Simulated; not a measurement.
# As4Cs2, PBE with spin-orbit coupling: a self-consistent calculation at fixed positions

Program: an electronic-structure code (development build), plane waves with its own PAW datasets. The cell is a known structure type with other elements put in, at an estimated volume. It was generated, and needn't be a real material.

## Input

Lengths are in Å, energies in eV and positions fractional. Keys for the starting density, mixing and convergence are left out.

```yaml
crystal:
  lattice:
    - [4.431003, 0.0, 0.0]
    - [0.0, 4.431003, 0.0]
    - [0.0, 0.0, 9.075292]
  atoms:
    - { symbol: As, position: [0.0, 0.5, 0.33] }
    - { symbol: As, position: [0.5, 0.0, 0.67] }
    - { symbol: As, position: [0.0, 0.0, 0.0] }
    - { symbol: As, position: [0.5, 0.5, 0.0] }
    - { symbol: Cs, position: [0.0, 0.5, 0.735] }
    - { symbol: Cs, position: [0.5, 0.0, 0.265] }
kpoints:
  mp_grid: { grid: [4, 4, 2], shift: [0.5, 0.5, 0.5] }
magnetization:
  noncollinear: true
  spin_orbit: true
scf:
  occupations: { method: fermi_dirac }
hamiltonian:
  pseudopotentials: { kind: paw_fr }
  xc: pbe
basis:
  ecutwfc: 420
```

## Result

- Free energy: -30769.4477 eV per cell, -5128.2413 eV per atom (its zero depends on the PAW datasets)
- Energy extrapolated to zero smearing: -30769.2882 eV per cell
- Valence electrons: 78
- k-points at the start of the run: 3
- Spin: spinor wavefunctions, with every site's spin moment under 0.01 μB

Electrons near each atom are the smooth valence density's integral over a sphere (radii in Å: As 1.40, Cs 1.40). The spheres may overlap, only waves up to 11 Å⁻¹ are summed, and the values aren't ionic charges.

| Atom | Electrons |
|---|---|
| As 1 | 13.68 |
| As 2 | 13.68 |
| As 3 | 13.66 |
| As 4 | 13.66 |
| Cs 5 | 6.79 |
| Cs 6 | 6.79 |

Long-wave Fourier components of the smooth valence density, as its integral over the cell times exp(-iG·r), in electrons:

| h k l | d, Å | Re | Im |
|---|---|---|---|
| 0 0 1 | 9.075 | 13.3 | 0.00 |
| 0 0 2 | 4.538 | 0.75 | 0.00 |
| 0 1 1 | 3.982 | 0.00 | 11.2 |
| 0 1 -1 | 3.982 | 0.00 | -11.2 |
| 1 0 1 | 3.982 | 0.00 | -11.2 |
| 1 0 -1 | 3.982 | 0.00 | 11.2 |
| 0 1 2 | 3.170 | 0.00 | -16.2 |
| 0 1 -2 | 3.170 | 0.00 | 16.2 |
| 1 0 2 | 3.170 | 0.00 | 16.2 |
| 1 0 -2 | 3.170 | 0.00 | -16.2 |
| 1 1 0 | 3.133 | -6.44 | 0.00 |
| 1 -1 0 | 3.133 | -6.44 | 0.00 |
| 0 0 3 | 3.025 | 41.7 | 0.00 |
| 1 1 1 | 2.962 | 29.8 | 0.00 |

A later search on this cell and these settings reached a state 10 meV per atom lower, so the state above isn't the ground state.
